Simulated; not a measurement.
# SbS4Cu3, r2SCAN: a self-consistent calculation at fixed positions

Program: an electronic-structure code (development build), plane waves with its own PAW datasets. The cell is a slab in vacuum. It was generated, and needn't be a real material.

## Input

Lengths are in Å, energies in eV and positions fractional. Keys for the starting density, mixing and convergence are left out.

```yaml
crystal:
  lattice:
    - [5.192277, 0.0, 0.0]
    - [0.051837, 5.127213, 0.0]
    - [0.0, 0.0, 20.99428815]
  atoms:
    - { symbol: Sb, position: [0.408868, 0.441989, 0.59512797] }
    - { symbol: S, position: [0.693814, 0.703704, 0.52586276] }
    - { symbol: S, position: [0.702419, 0.203054, 0.40726155] }
    - { symbol: S, position: [0.214874, 0.198708, 0.52813698] }
    - { symbol: S, position: [0.198018, 0.694732, 0.40487203] }
    - { symbol: Cu, position: [0.943666, 0.411951, 0.46334927] }
    - { symbol: Cu, position: [0.419291, 0.964191, 0.47135525] }
    - { symbol: Cu, position: [0.944594, 0.93887, 0.59011536] }
kpoints:
  mp_grid: { grid: [4, 4, 1], shift: [0.5, 0.5, 0.0] }
magnetization:
  spin_polarized: false
scf:
  occupations: { method: gaussian, width: 0.0568 }
  lower_state_search: "off"
hamiltonian:
  pseudopotentials: { kind: paw }
  xc: r2scan
efield:
  axis: 3
  dipole_correction: true
basis:
  ecutwfc: 500
```

## Result

- Free energy: -30012.9545 eV per cell, -3751.6193 eV per atom (its zero depends on the PAW datasets)
- Energy extrapolated to zero smearing: -30012.9451 eV per cell
- Valence electrons: 96
- k-points at the start of the run: 8
- Spin: not polarised

Electrons near each atom are the smooth valence density's integral over a sphere (radii in Å: Sb 1.40, S 1.32, Cu 1.40). The spheres may overlap, only waves up to 11 Å⁻¹ are summed, and the values aren't ionic charges.

| Atom | Electrons |
|---|---|
| Sb 1 | 13.27 |
| S 2 | 5.44 |
| S 3 | 5.26 |
| S 4 | 5.94 |
| S 5 | 5.08 |
| Cu 6 | 18.98 |
| Cu 7 | 19.07 |
| Cu 8 | 18.32 |

Long-wave Fourier components of the smooth valence density, as its integral over the cell times exp(-iG·r), in electrons:

| h k l | d, Å | Re | Im |
|---|---|---|---|
| 0 0 1 | 20.994 | -86.5 | 6.09 |
| 0 0 2 | 10.497 | 61.7 | -8.48 |
| 0 0 3 | 6.998 | -30.8 | 5.04 |
| 0 0 4 | 5.249 | 3.97 | 4.09 |
| 1 0 0 | 5.192 | 6.48 | -3.24 |
| 0 1 0 | 5.127 | 6.54 | -3.05 |
| 1 0 1 | 5.040 | -5.13 | 4.64 |
| 1 0 -1 | 5.040 | -6.05 | 1.21 |
| 0 1 1 | 4.981 | -8.55 | 5.75 |
| 0 1 -1 | 4.981 | -3.93 | 0.47 |
| 1 0 2 | 4.654 | 2.49 | -5.28 |
| 1 0 -2 | 4.654 | 3.55 | 0.80 |
| 0 1 2 | 4.607 | 9.62 | -8.07 |
| 0 1 -2 | 4.607 | 0.90 | 1.57 |

This state isn't known to be the ground state.
